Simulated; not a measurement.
# LaAl2Si2, LDA with spin-orbit coupling: a self-consistent calculation at fixed positions

Program: an electronic-structure code (development build), plane waves with its own PAW datasets. The cell is a known structure type with other elements put in, then strained and with its atoms displaced. It was generated, and needn't be a real material.

## Input

Lengths are in Å, energies in eV and positions fractional. Keys for the starting density, mixing and convergence are left out.

```yaml
crystal:
  lattice:
    - [4.185143, -0.040326, -0.011442]
    - [-2.127495, 3.611832, -0.020185]
    - [-0.018307, -0.04786, 6.948756]
  atoms:
    - { symbol: La, position: [0.031033, 0.002783, 0.98833] }
    - { symbol: Al, position: [0.300004, 0.613248, 0.658443] }
    - { symbol: Al, position: [0.678031, 0.372717, 0.359305] }
    - { symbol: Si, position: [0.294338, 0.652205, 0.243358] }
    - { symbol: Si, position: [0.693953, 0.344331, 0.737571] }
kpoints:
  mp_grid: { grid: [5, 5, 3], shift: [0.5, 0.5, 0.0] }
magnetization:
  noncollinear: true
  spin_orbit: true
scf:
  occupations: { method: cold, width: 0.0207 }
hamiltonian:
  pseudopotentials: { kind: paw_fr }
  xc: lda
basis:
  ecutwfc: 420
```

## Result

- Free energy: -8325.6554 eV per cell, -1665.1311 eV per atom (its zero depends on the PAW datasets)
- Energy extrapolated to zero smearing: -8325.6553 eV per cell
- Valence electrons: 25
- k-points at the start of the run: 38
- Spin: spinor wavefunctions, with every site's spin moment under 0.01 μB

Electrons near each atom are the smooth valence density's integral over a sphere (radii in Å: La 1.40, Al 1.40, Si 1.40). The spheres may overlap, only waves up to 11 Å⁻¹ are summed, and the values aren't ionic charges.

| Atom | Electrons |
|---|---|
| La 1 | 8.35 |
| Al 2 | 2.22 |
| Al 3 | 2.13 |
| Si 4 | 3.47 |
| Si 5 | 3.60 |

Long-wave Fourier components of the smooth valence density, as its integral over the cell times exp(-iG·r), in electrons:

| h k l | d, Å | Re | Im |
|---|---|---|---|
| 0 0 1 | 6.948 | 6.14 | 0.79 |
| 1 -1 0 | 3.647 | 2.44 | -1.03 |
| 0 1 0 | 3.591 | 1.96 | -0.18 |
| 1 0 0 | 3.585 | 3.47 | -1.12 |
| 0 0 2 | 3.474 | 1.27 | 0.43 |
| 1 -1 1 | 3.232 | 5.95 | -0.24 |
| 1 -1 -1 | 3.226 | 3.49 | -0.93 |
| 0 1 -1 | 3.209 | 3.52 | -0.14 |
| 1 0 -1 | 3.202 | 6.14 | -1.37 |
| 0 1 1 | 3.172 | 6.35 | 0.40 |
| 1 0 1 | 3.171 | 3.04 | -0.77 |
| 1 -1 2 | 2.518 | 3.77 | 0.02 |
| 0 1 -2 | 2.515 | 3.40 | -0.55 |
| 1 -1 -2 | 2.512 | 3.21 | -0.99 |

This state isn't known to be the ground state.
